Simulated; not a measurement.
# Hf3ScCu2, PBEsol with spin-orbit coupling: a self-consistent calculation at fixed positions

Program: an electronic-structure code (development build), plane waves with its own PAW datasets. The cell is a crystal's, with a point defect. It was generated, and needn't be a real material.

## Input

Lengths are in Å, energies in eV and positions fractional. Keys for the starting density, mixing and convergence are left out.

```yaml
crystal:
  lattice:
    - [-1.53738, 1.591219, 5.58516]
    - [3.074732, -0.02928, 0.008328]
    - [-0.05856, 6.511167, -0.058318]
  atoms:
    - { symbol: Hf, position: [0.67849, 0.336583, 0.31338] }
    - { symbol: Sc, position: [0.685362, 0.310781, 0.79128] }
    - { symbol: Hf, position: [0.33895, 0.687246, 0.128112] }
    - { symbol: Hf, position: [0.301242, 0.515269, 0.701093] }
    - { symbol: Cu, position: [0.041173, 0.046916, 0.010697], spin: 1, spin_axis: [-0.00899, 0.99992, -0.00896] }
    - { symbol: Cu, position: [0.017214, 0.067239, 0.503123], spin: 1, spin_axis: [-0.00899, 0.99992, -0.00896] }
kpoints:
  mp_grid: { grid: [3, 6, 3], shift: [0.0, 0.0, 0.5] }
magnetization:
  noncollinear: true
  spin_orbit: true
scf:
  occupations: { method: fermi_dirac, width: 0.0489 }
hamiltonian:
  pseudopotentials: { kind: paw_fr }
  xc: pbesol
basis:
  ecutwfc: 420
```

## Result

- Free energy: -62137.6055 eV per cell, -10356.2676 eV per atom (its zero depends on the PAW datasets)
- Energy extrapolated to zero smearing: -62137.5883 eV per cell
- Valence electrons: 127
- k-points at the start of the run: 54
- Spin: spinor wavefunctions, with every site's spin moment under 0.01 μB

Electrons near each atom are the smooth valence density's integral over a sphere (radii in Å: Hf 1.40, Sc 1.40, Cu 1.40). The spheres may overlap, only waves up to 11 Å⁻¹ are summed, and the values aren't ionic charges.

| Atom | Electrons |
|---|---|
| Hf 1 | 23.98 |
| Sc 2 | 9.77 |
| Hf 3 | 24.19 |
| Hf 4 | 24.21 |
| Cu 5 | 18.84 |
| Cu 6 | 18.58 |

Long-wave Fourier components of the smooth valence density, as its integral over the cell times exp(-iG·r), in electrons:

| h k l | d, Å | Re | Im |
|---|---|---|---|
| 0 0 1 | 6.282 | 2.47 | -7.78 |
| 1 0 0 | 5.603 | 1.30 | -18.4 |
| 1 0 1 | 4.865 | 13.0 | -8.27 |
| 1 0 -1 | 3.723 | -18.5 | -19.3 |
| 0 0 2 | 3.141 | -3.92 | -14.8 |
| 1 0 2 | 3.111 | 1.77 | -4.02 |
| 0 1 0 | 2.969 | -7.95 | -13.2 |
| 1 -1 0 | 2.961 | 8.35 | 17.0 |
| 2 0 1 | 2.853 | -6.62 | 4.96 |
| 2 0 0 | 2.802 | -8.80 | -2.45 |
| 1 -1 1 | 2.774 | -18.9 | 18.8 |
| 0 1 1 | 2.739 | 5.41 | 9.70 |
| 0 1 -1 | 2.632 | 2.25 | 20.9 |
| 1 -1 -1 | 2.592 | 9.25 | -8.68 |

This state isn't known to be the ground state.
